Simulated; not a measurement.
# Ti2Ge4, a composed functional +U: a self-consistent calculation at fixed positions

Program: an electronic-structure code (development build), plane waves with its own PAW datasets. The cell is a slab in vacuum. It was generated, and needn't be a real material.

## Input

Lengths are in Å, energies in eV and positions fractional. Keys for the starting density, mixing and convergence are left out.

```yaml
crystal:
  lattice:
    - [5.126474, 0.0, 0.0]
    - [2.508583, -4.445253, 0.0]
    - [0.0, 0.0, 20.74519765]
  atoms:
    - { symbol: Ti, position: [0.465525, 0.465385, 0.59026662], spin: 1.0 }
    - { symbol: Ti, position: [0.945686, 0.432405, 0.47043465], spin: -1.0 }
    - { symbol: Ge, position: [0.976515, 0.955204, 0.51773082], spin: 0.0 }
    - { symbol: Ge, position: [0.473975, 0.49506, 0.43732398], spin: 0.0 }
    - { symbol: Ge, position: [0.477032, 0.958512, 0.54687555], spin: 0.0 }
    - { symbol: Ge, position: [0.459655, 0.951308, 0.40973338], spin: 0.0 }
kpoints:
  mp_grid: { grid: [4, 4, 1], shift: [0.5, 0.5, 0.0] }
magnetization:
  spin_polarized: true
scf:
  occupations: { method: fermi_dirac }
hamiltonian:
  pseudopotentials: { kind: paw }
  xc: { exchange: r2scan, correlation: pbesol }
  hubbard:
    projectors: atomic
    sites: [{ species: Ti, l: d, u: 5.9, j: 0.43 }]
efield:
  axis: 3
  dipole_correction: true
  amplitude: 0.282
basis:
  ecutwfc: 500
```

## Result

- Free energy: -22238.0967 eV per cell, -3706.3494 eV per atom (its zero depends on the PAW datasets)
- Energy extrapolated to zero smearing: -22238.0519 eV per cell
- Valence electrons: 80
- k-points at the start of the run: 8
- Spin: collinear
- Total spin moment of the cell: about 0.7 μB

Electrons near each atom are the smooth valence density's integral over a sphere (radii in Å: Ti 1.40, Ge 1.40). The spheres may overlap, only waves up to 11 Å⁻¹ are summed, and the values aren't ionic charges. The spin moments are the program's own, from other spheres that don't overlap.

| Atom | Electrons | Spin moment, μB |
|---|---|---|
| Ti 1 | 10.69 | 2.07 |
| Ti 2 | 10.85 | -1.57 |
| Ge 3 | 12.96 | 0.06 |
| Ge 4 | 12.98 | 0.01 |
| Ge 5 | 12.99 | 0.01 |
| Ge 6 | 12.83 | -0.01 |

Long-wave Fourier components of the smooth valence density, as its integral over the cell times exp(-iG·r), in electrons:

| h k l | d, Å | Re | Im |
|---|---|---|---|
| 0 0 1 | 20.745 | -73.2 | -3.12 |
| 0 0 2 | 10.373 | 55.0 | 5.18 |
| 0 0 3 | 6.915 | -31.3 | -5.46 |
| 0 0 4 | 5.186 | 8.70 | 3.88 |
| 1 0 0 | 4.465 | -22.9 | -3.62 |
| 0 1 0 | 4.445 | 4.38 | 3.52 |
| 1 1 0 | 4.417 | 3.11 | -6.20 |
| 1 0 1 | 4.365 | 18.1 | 4.53 |
| 1 0 -1 | 4.365 | 18.8 | 0.84 |
| 0 1 1 | 4.347 | -3.69 | -3.47 |
| 0 1 -1 | 4.347 | -5.33 | -2.94 |
| 1 1 1 | 4.321 | -7.80 | 10.3 |
| 1 1 -1 | 4.321 | 1.84 | 1.07 |
| 0 0 5 | 4.149 | 7.70 | -0.87 |

This state isn't known to be the ground state.
